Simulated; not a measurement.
# Tb2O4, PBE: a self-consistent calculation at fixed positions

Program: an electronic-structure code (development build), plane waves with its own PAW datasets. The cell is a known structure type with other elements put in, at an estimated volume. It was generated, and needn't be a real material.

## Input

Lengths are in Å, energies in eV and positions fractional. Keys for the starting density, mixing and convergence are left out.

```yaml
crystal:
  lattice:
    - [2.57805744, 2.57805744, 0.0]
    - [-2.57805744, 2.57805744, 0.0]
    - [0.0, 0.0, 5.15611489]
  atoms:
    - { symbol: Tb, position: [0.0, 0.0, 0.0], spin: 7.0 }
    - { symbol: Tb, position: [0.5, 0.5, 0.5], spin: -7.0 }
    - { symbol: O, position: [0.5, 0.0, 0.25] }
    - { symbol: O, position: [0.0, 0.5, 0.75] }
    - { symbol: O, position: [0.5, 0.0, 0.75] }
    - { symbol: O, position: [0.0, 0.5, 0.25] }
kpoints:
  mp_grid: { grid: [5, 5, 4], shift: [0.5, 0.5, 0.5] }
magnetization:
  spin_polarized: true
scf:
  occupations: { method: fermi_dirac, width: 0.07 }
hamiltonian:
  pseudopotentials: { kind: paw }
  xc: pbe
basis:
  ecutwfc: 420
```

## Result

- Free energy: -22165.1935 eV per cell, -3694.1989 eV per atom (its zero depends on the PAW datasets)
- Energy extrapolated to zero smearing: -22165.1862 eV per cell
- Valence electrons: 62
- k-points at the start of the run: 12
- Spin: collinear
- Total spin moment of the cell: about 0.0 μB

Electrons near each atom are the smooth valence density's integral over a sphere (radii in Å: Tb 1.40, O 0.95). The spheres may overlap, only waves up to 11 Å⁻¹ are summed, and the values aren't ionic charges. The spin moments are the program's own, from other spheres that don't overlap.

| Atom | Electrons | Spin moment, μB |
|---|---|---|
| Tb 1 | 17.06 | 6.23 |
| Tb 2 | 17.06 | -6.23 |
| O 3 | 5.75 | 0.00 |
| O 4 | 5.75 | 0.00 |
| O 5 | 5.75 | 0.00 |
| O 6 | 5.75 | 0.00 |

Long-wave Fourier components of the smooth valence density, as its integral over the cell times exp(-iG·r), in electrons:

| h k l | d, Å | Re | Im |
|---|---|---|---|
| 1 0 1 | 2.977 | 22.8 | 0.00 |
| 1 0 -1 | 2.977 | 22.8 | 0.00 |
| 0 1 1 | 2.977 | 22.8 | 0.00 |
| 0 1 -1 | 2.977 | 22.8 | 0.00 |
| 0 0 2 | 2.578 | 3.82 | 0.00 |
| 1 -1 0 | 2.578 | 3.82 | 0.00 |
| 1 1 0 | 2.578 | 3.82 | 0.00 |
| 1 -1 2 | 1.823 | 23.6 | 0.00 |
| 1 -1 -2 | 1.823 | 23.6 | 0.00 |
| 1 1 2 | 1.823 | 23.6 | 0.00 |
| 1 1 -2 | 1.823 | 23.6 | 0.00 |
| 2 0 0 | 1.823 | 23.6 | 0.00 |
| 0 2 0 | 1.823 | 23.6 | 0.00 |
| 0 1 3 | 1.555 | 9.71 | 0.00 |

This state isn't known to be the ground state. An open f shell has many self-consistent states, and a run often ends in a higher one.
